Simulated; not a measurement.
# Cs2WCl6Na, PBE: a self-consistent calculation at fixed positions

Program: an electronic-structure code (development build), plane waves with its own PAW datasets. The cell is a known structure type with other elements put in, at an estimated volume. It was generated, and needn't be a real material.

## Input

Lengths are in Å, energies in eV and positions fractional. Keys for the starting density, mixing and convergence are left out.

```yaml
crystal:
  lattice:
    - [0.0, 5.269937, 5.269937]
    - [5.269937, 0.0, 5.269937]
    - [5.269937, 5.269937, 0.0]
  atoms:
    - { symbol: Cs, position: [0.75, 0.75, 0.75] }
    - { symbol: Cs, position: [0.25, 0.25, 0.25] }
    - { symbol: W, position: [0.5, 0.5, 0.5] }
    - { symbol: Cl, position: [0.26496, 0.73504, 0.73504] }
    - { symbol: Cl, position: [0.73504, 0.26496, 0.73504] }
    - { symbol: Cl, position: [0.73504, 0.26496, 0.26496] }
    - { symbol: Cl, position: [0.26496, 0.73504, 0.26496] }
    - { symbol: Cl, position: [0.73504, 0.73504, 0.26496] }
    - { symbol: Cl, position: [0.26496, 0.26496, 0.73504] }
    - { symbol: Na, position: [0.0, 0.0, 0.0] }
kpoints:
  mp_grid: { grid: [3, 3, 3], shift: [0.0, 0.0, 0.0] }
magnetization:
  spin_polarized: false
scf:
  occupations: { method: cold, width: 0.1489 }
  lower_state_search: "off"
hamiltonian:
  pseudopotentials: { kind: paw }
  xc: pbe
basis:
  ecutwfc: 420
```

## Result

- Free energy: -29703.2245 eV per cell, -2970.3224 eV per atom (its zero depends on the PAW datasets)
- Energy extrapolated to zero smearing: -29703.2034 eV per cell
- Valence electrons: 83
- k-points at the start of the run: 4
- Spin: not polarised

Electrons near each atom are the smooth valence density's integral over a sphere (radii in Å: Cs 1.40, W 1.40, Cl 1.28, Na 1.40). The spheres may overlap, only waves up to 11 Å⁻¹ are summed, and the values aren't ionic charges.

| Atom | Electrons |
|---|---|
| Cs 1 | 6.68 |
| Cs 2 | 6.68 |
| W 3 | 12.22 |
| Cl 4 | 6.25 |
| Cl 5 | 6.25 |
| Cl 6 | 6.25 |
| Cl 7 | 6.25 |
| Cl 8 | 6.25 |
| Cl 9 | 6.25 |
| Na 10 | 8.23 |

Long-wave Fourier components of the smooth valence density, as its integral over the cell times exp(-iG·r), in electrons:

| h k l | d, Å | Re | Im |
|---|---|---|---|
| 0 0 1 | 6.085 | -6.95 | 0.00 |
| 0 1 0 | 6.085 | -6.95 | 0.00 |
| 1 0 0 | 6.085 | -6.95 | 0.00 |
| 1 1 1 | 6.085 | -6.95 | 0.00 |
| 0 1 1 | 5.270 | 18.2 | 0.00 |
| 1 0 1 | 5.270 | 18.2 | 0.00 |
| 1 1 0 | 5.270 | 18.2 | 0.00 |
| 0 1 -1 | 3.726 | 15.8 | 0.00 |
| 1 0 -1 | 3.726 | 15.8 | 0.00 |
| 1 1 2 | 3.726 | 15.8 | 0.00 |
| 1 2 1 | 3.726 | 15.8 | 0.00 |
| 1 -1 0 | 3.726 | 15.8 | 0.00 |
| 2 1 1 | 3.726 | 15.8 | 0.00 |
| 0 1 2 | 3.178 | -0.25 | 0.00 |

This state isn't known to be the ground state.
